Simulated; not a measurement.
# Se, PBE: a self-consistent calculation at fixed positions

Program: an electronic-structure code (development build), plane waves with its own PAW datasets. The system is an isolated atom, molecule or cluster in a periodic box.

## Input

Lengths are in Å, energies in eV and positions fractional. Keys for the starting density, mixing and convergence are left out.

```yaml
crystal:
  lattice:
    - [7.6361, 0.0, 0.0]
    - [0.0, 5.809926, 0.0]
    - [0.0, 0.0, 9.524433]
  atoms:
    - { symbol: Se, position: [0.488566, 0.789481, 0.664289] }
kpoints:
  mp_grid: { grid: [1, 1, 1], shift: [0.0, 0.0, 0.0] }
magnetization:
  spin_polarized: false
scf:
  occupations: { method: fermi_dirac }
  lower_state_search: "off"
hamiltonian:
  pseudopotentials: { kind: paw }
  xc: pbe
basis:
  ecutwfc: 420
```

## Result

- Free energy: -5465.8986 eV per cell, -5465.8986 eV per atom (its zero depends on the PAW datasets)
- Energy extrapolated to zero smearing: -5465.7081 eV per cell
- Valence electrons: 16
- k-points at the start of the run: 1
- Spin: not polarised

Electrons near each atom are the smooth valence density's integral over a sphere (radii in Å: Se 1.40). The spheres may overlap, only waves up to 11 Å⁻¹ are summed, and the values aren't ionic charges.

| Atom | Electrons |
|---|---|
| Se 1 | 14.47 |

Long-wave Fourier components of the smooth valence density, as its integral over the cell times exp(-iG·r), in electrons:

| h k l | d, Å | Re | Im |
|---|---|---|---|
| 0 0 1 | 9.524 | -7.82 | 13.1 |
| 1 0 0 | 7.636 | -14.8 | -1.07 |
| 1 0 1 | 5.958 | 8.14 | -11.6 |
| 1 0 -1 | 5.958 | 6.39 | 12.7 |
| 0 1 0 | 5.810 | 3.48 | 13.7 |
| 0 1 1 | 4.960 | -13.0 | -3.89 |
| 0 1 -1 | 4.960 | 9.58 | -9.61 |
| 0 0 2 | 4.762 | -6.33 | -11.8 |
| 1 1 0 | 4.624 | -2.33 | -13.1 |
| 1 -1 0 | 4.624 | -4.17 | 12.6 |
| 1 1 1 | 4.160 | 11.9 | 4.52 |
| 1 1 -1 | 4.160 | -9.63 | 8.36 |
| 1 -1 1 | 4.160 | -8.34 | -9.66 |
| 1 -1 -1 | 4.160 | 12.5 | -2.77 |

This state isn't known to be the ground state.
